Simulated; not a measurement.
# C2NCl3H2, PBEsol: a self-consistent calculation at fixed positions

Program: an electronic-structure code (development build), plane waves with its own PAW datasets. The system is an isolated atom, molecule or cluster in a periodic box.

## Input

Lengths are in Å, energies in eV and positions fractional. Keys for the starting density, mixing and convergence are left out.

```yaml
crystal:
  lattice:
    - [11.856411, 0.0, 0.0]
    - [0.0, 10.969308, 0.0]
    - [0.0, 0.0, 12.824998]
  atoms:
    - { symbol: C, position: [0.469064889, 0.499966383, 0.536500934] }
    - { symbol: C, position: [0.487551307, 0.464934791, 0.417192955] }
    - { symbol: "N", position: [0.525083079, 0.581148541, 0.576351421] }
    - { symbol: Cl, position: [0.368194673, 0.415781166, 0.60501009] }
    - { symbol: H, position: [0.432089317, 0.39797111, 0.399068595] }
    - { symbol: Cl, position: [0.631805327, 0.424975672, 0.398115054] }
    - { symbol: Cl, position: [0.459323113, 0.60202889, 0.340387393] }
    - { symbol: H, position: [0.512794351, 0.597302063, 0.659612607] }
kpoints:
  mp_grid: { grid: [1, 1, 1], shift: [0.0, 0.0, 0.0] }
magnetization:
  spin_polarized: false
scf:
  occupations: { method: fixed }
  lower_state_search: "off"
hamiltonian:
  pseudopotentials: { kind: paw }
  xc: pbesol
basis:
  ecutwfc: 420
```

## Result

- Free energy: -4085.7167 eV per cell, -510.7146 eV per atom (its zero depends on the PAW datasets)
- Valence electrons: 36
- k-points at the start of the run: 1
- Spin: not polarised

Electrons near each atom are the smooth valence density's integral over a sphere (radii in Å: C 1.06, N 1.02, Cl 1.28, H 0.66). The spheres may overlap, only waves up to 11 Å⁻¹ are summed, and the values aren't ionic charges.

| Atom | Electrons |
|---|---|
| C 1 | 4.81 |
| C 2 | 4.32 |
| N 3 | 5.41 |
| Cl 4 | 6.35 |
| H 5 | 0.97 |
| Cl 6 | 6.31 |
| Cl 7 | 6.26 |
| H 8 | 0.81 |

Long-wave Fourier components of the smooth valence density, as its integral over the cell times exp(-iG·r), in electrons:

| h k l | d, Å | Re | Im |
|---|---|---|---|
| 0 0 1 | 12.825 | -27.1 | -4.18 |
| 1 0 0 | 11.856 | -29.7 | -2.18 |
| 0 1 0 | 10.969 | -30.2 | -0.79 |
| 1 0 1 | 8.706 | 26.1 | 5.09 |
| 1 0 -1 | 8.706 | 18.6 | -2.52 |
| 0 1 1 | 8.336 | 24.3 | 4.73 |
| 0 1 -1 | 8.336 | 21.7 | -1.74 |
| 1 1 0 | 8.052 | 25.0 | 0.59 |
| 1 -1 0 | 8.052 | 25.0 | 2.79 |
| 1 1 1 | 6.819 | -23.1 | -7.34 |
| 1 1 -1 | 6.819 | -14.5 | 5.38 |
| 1 -1 1 | 6.819 | -21.5 | -0.53 |
| 1 -1 -1 | 6.819 | -17.2 | -1.55 |
| 0 0 2 | 6.412 | 8.22 | 3.06 |

This state isn't known to be the ground state.
